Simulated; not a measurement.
# Pd5Nd, PBE: a self-consistent calculation at fixed positions

Program: an electronic-structure code (development build), plane waves with its own PAW datasets. The cell is a known structure type with other elements put in, at an estimated volume. It was generated, and needn't be a real material.

## Input

Lengths are in Å, energies in eV and positions fractional. Keys for the starting density, mixing and convergence are left out.

```yaml
crystal:
  lattice:
    - [2.648125, 4.586685, 0.0]
    - [-2.648125, 4.586685, 0.0]
    - [0.0, 0.0, 4.351127]
  atoms:
    - { symbol: Pd, position: [0.3333, 0.3334, 0.0] }
    - { symbol: Pd, position: [0.6666, 0.6667, 0.0] }
    - { symbol: Pd, position: [0.5, 0.5, 0.5] }
    - { symbol: Pd, position: [0.5, 0.0, 0.5] }
    - { symbol: Pd, position: [0.0, 0.5, 0.5] }
    - { symbol: Nd, position: [0.0, 0.0, 0.0] }
kpoints:
  mp_grid: { grid: [4, 4, 4], shift: [0.0, 0.0, 0.0] }
magnetization:
  spin_polarized: false
scf:
  occupations: { method: fermi_dirac, width: 0.127 }
  lower_state_search: "off"
hamiltonian:
  pseudopotentials: { kind: paw }
  xc: pbe
basis:
  ecutwfc: 420
```

## Result

- Free energy: -42196.7838 eV per cell, -7032.7973 eV per atom (its zero depends on the PAW datasets)
- Energy extrapolated to zero smearing: -42196.2737 eV per cell
- Valence electrons: 104
- k-points at the start of the run: 21
- Spin: not polarised

Electrons near each atom are the smooth valence density's integral over a sphere (radii in Å: Pd 1.40, Nd 1.40). The spheres may overlap, only waves up to 11 Å⁻¹ are summed, and the values aren't ionic charges.

| Atom | Electrons |
|---|---|
| Pd 1 | 17.44 |
| Pd 2 | 17.44 |
| Pd 3 | 17.47 |
| Pd 4 | 17.47 |
| Pd 5 | 17.47 |
| Nd 6 | 11.45 |

Long-wave Fourier components of the smooth valence density, as the integral over the cell of the density times exp(-iG·r), in electrons:

| h k l | d, Å | Re | Im |
|---|---|---|---|
| 0 1 0 | 4.587 | -19.9 | 0.00 |
| 1 0 0 | 4.587 | -19.9 | 0.00 |
| 1 1 0 | 4.587 | -19.9 | 0.00 |
| 0 0 1 | 4.351 | -5.08 | 0.00 |
| 0 1 1 | 3.157 | 6.92 | 0.00 |
| 0 1 -1 | 3.157 | 6.92 | 0.00 |
| 1 0 1 | 3.157 | 6.92 | 0.00 |
| 1 0 -1 | 3.157 | 6.92 | 0.00 |
| 1 1 1 | 3.157 | 6.93 | 0.00 |
| 1 1 -1 | 3.157 | 6.93 | 0.00 |
| 1 -1 0 | 2.648 | 15.7 | 0.01 |
| 1 2 0 | 2.648 | 15.7 | -0.01 |
| 2 1 0 | 2.648 | 15.7 | 0.01 |
| 0 2 0 | 2.293 | 22.0 | 0.01 |

This state isn't known to be the ground state. Spin polarisation was switched off, and a magnetic state may lie much lower.
